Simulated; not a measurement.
# Ni4Ag2Zr4, PBE: a self-consistent calculation at fixed positions

Program: an electronic-structure code (development build), plane waves with its own PAW datasets. The cell is disordered. It was generated, and needn't be a real material.

## Input

Lengths are in Å, energies in eV and positions fractional. Keys for the starting density, mixing and convergence are left out.

```yaml
crystal:
  lattice:
    - [5.931097, 0.224868, -1.144478]
    - [0.00477, 5.042524, 0.576063]
    - [0.113486, -0.255328, 5.941595]
  atoms:
    - { symbol: Ni, position: [0.648148, 0.334719, 0.743323] }
    - { symbol: Ni, position: [0.165497, 0.83568, 0.380942] }
    - { symbol: Ni, position: [0.311475, 0.234633, 0.509921] }
    - { symbol: Ni, position: [0.84243, 0.487706, 0.082291] }
    - { symbol: Ag, position: [0.862299, 0.914755, 0.862631] }
    - { symbol: Ag, position: [0.041944, 0.514193, 0.661186] }
    - { symbol: Zr, position: [0.801315, 0.112055, 0.410127] }
    - { symbol: Zr, position: [0.212202, 0.212767, 0.061348] }
    - { symbol: Zr, position: [0.555589, 0.621356, 0.345741] }
    - { symbol: Zr, position: [0.407563, 0.818662, 0.806647] }
kpoints:
  mp_grid: { grid: [3, 4, 3], shift: [0.0, 0.5, 0.5] }
magnetization:
  spin_polarized: false
scf:
  occupations: { method: fermi_dirac }
  lower_state_search: "off"
hamiltonian:
  pseudopotentials: { kind: paw }
  xc: pbe
basis:
  ecutwfc: 420
```

## Result

- Free energy: -55273.6441 eV per cell, -5527.3644 eV per atom (its zero depends on the PAW datasets)
- Energy extrapolated to zero smearing: -55273.4726 eV per cell
- Valence electrons: 158
- k-points at the start of the run: 18
- Spin: not polarised

Electrons near each atom are the smooth valence density's integral over a sphere (radii in Å: Ni 1.38, Ag 1.40, Zr 1.40). The spheres may overlap, only waves up to 11 Å⁻¹ are summed, and the values aren't ionic charges.

| Atom | Electrons |
|---|---|
| Ni 1 | 17.80 |
| Ni 2 | 17.74 |
| Ni 3 | 17.80 |
| Ni 4 | 17.66 |
| Ag 5 | 18.30 |
| Ag 6 | 18.34 |
| Zr 7 | 10.09 |
| Zr 8 | 10.06 |
| Zr 9 | 10.17 |
| Zr 10 | 10.04 |

Long-wave Fourier components of the smooth valence density, as its integral over the cell times exp(-iG·r), in electrons:

| h k l | d, Å | Re | Im |
|---|---|---|---|
| 1 0 0 | 5.952 | 16.7 | 3.74 |
| 0 0 1 | 5.843 | -14.3 | 17.5 |
| 0 1 0 | 5.061 | -10.5 | -7.89 |
| 1 0 -1 | 4.587 | 20.4 | 28.9 |
| 0 1 1 | 3.975 | 4.84 | 1.58 |
| 1 1 0 | 3.912 | 1.34 | -1.76 |
| 1 0 1 | 3.849 | -4.19 | 26.0 |
| 1 -1 0 | 3.801 | -4.32 | -24.8 |
| 0 1 -1 | 3.691 | -11.0 | 10.3 |
| 1 -1 -1 | 3.462 | 7.19 | 11.8 |
| 1 1 -1 | 3.339 | 13.6 | -8.99 |
| 1 1 1 | 3.169 | -26.1 | -16.9 |
| 2 0 0 | 2.976 | -19.8 | 5.50 |
| 1 -1 1 | 2.968 | -1.10 | -4.52 |

This state isn't known to be the ground state.
